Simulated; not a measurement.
# TeCu2Na2O6, a composed functional +U: a self-consistent calculation at fixed positions

Program: an electronic-structure code (development build), plane waves with its own PAW datasets. The cell is disordered. It was generated, and needn't be a real material.

## Input

Lengths are in Å, energies in eV and positions fractional. Keys for the starting density, mixing and convergence are left out.

```yaml
crystal:
  lattice:
    - [4.445463, 0.333052, -0.919309]
    - [0.501887, 5.750162, 0.201026]
    - [0.392703, 0.584081, 5.621865]
  atoms:
    - { symbol: Te, position: [0.859219, 0.242239, 0.919969] }
    - { symbol: Cu, position: [0.30064, 0.373726, 0.7086] }
    - { symbol: Cu, position: [0.19518, 0.431262, 0.233642] }
    - { symbol: Na, position: [0.528315, 0.962649, 0.198343] }
    - { symbol: Na, position: [0.857119, 0.747565, 0.812803] }
    - { symbol: O, position: [0.063459, 0.873139, 0.32278] }
    - { symbol: O, position: [0.328676, 0.905413, 0.565331] }
    - { symbol: O, position: [0.869972, 0.515785, 0.479529] }
    - { symbol: O, position: [0.229107, 0.006418, 0.814694] }
    - { symbol: O, position: [0.499981, 0.634214, 0.500151] }
    - { symbol: O, position: [0.674276, 0.297697, 0.374268] }
kpoints:
  mp_grid: { grid: [4, 3, 3], shift: [0.5, 0.5, 0.5] }
magnetization:
  spin_polarized: false
scf:
  occupations: { method: fermi_dirac }
  lower_state_search: "off"
hamiltonian:
  pseudopotentials: { kind: paw }
  xc: { exchange: { b88: 0.14, pbe: 0.86 }, correlation: pbe }
  hubbard:
    projectors: all-electron-ortho-atomic
    sites: [{ species: Cu, l: d, u_eff: 1.46 }]
basis:
  ecutwfc: 420
```

## Result

- Free energy: -26596.5241 eV per cell, -2417.8658 eV per atom (its zero depends on the PAW datasets)
- Energy extrapolated to zero smearing: -26596.4436 eV per cell
- Valence electrons: 108
- k-points at the start of the run: 18
- Spin: not polarised

Electrons near each atom are the smooth valence density's integral over a sphere (radii in Å: Te 1.40, Cu 1.40, Na 1.40, O 0.95). The spheres may overlap, only waves up to 11 Å⁻¹ are summed, and the values aren't ionic charges.

| Atom | Electrons |
|---|---|
| Te 1 | 14.12 |
| Cu 2 | 18.51 |
| Cu 3 | 18.27 |
| Na 4 | 8.47 |
| Na 5 | 8.33 |
| O 6 | 5.36 |
| O 7 | 5.36 |
| O 8 | 5.40 |
| O 9 | 5.53 |
| O 10 | 5.42 |
| O 11 | 5.38 |

Eigenvalues of the Hubbard occupation matrices (for one spin):

- Cu 2 3d: 0.94 0.97 0.98 0.99 0.99
- Cu 3 3d: 0.95 0.96 0.99 0.99 1.00

Long-wave Fourier components of the smooth valence density, as its integral over the cell times exp(-iG·r), in electrons:

| h k l | d, Å | Re | Im |
|---|---|---|---|
| 0 1 0 | 5.631 | -16.4 | -17.1 |
| 0 0 1 | 5.544 | -5.42 | 3.27 |
| 1 0 0 | 4.449 | 4.42 | -18.1 |
| 0 1 1 | 4.324 | 14.2 | -8.16 |
| 1 1 0 | 3.825 | -12.5 | 9.11 |
| 1 0 -1 | 3.756 | 11.3 | 7.61 |
| 0 1 -1 | 3.660 | 6.19 | -10.5 |
| 1 0 1 | 3.241 | 9.73 | 8.41 |
| 1 -1 0 | 3.231 | 1.85 | 12.4 |
| 1 1 -1 | 3.173 | -5.47 | -2.02 |
| 1 1 1 | 3.124 | 2.43 | 4.20 |
| 1 -1 -1 | 3.078 | -14.7 | -10.1 |
| 0 2 0 | 2.816 | 5.34 | 31.8 |
| 0 0 2 | 2.772 | -25.7 | 6.75 |

This state isn't known to be the ground state.
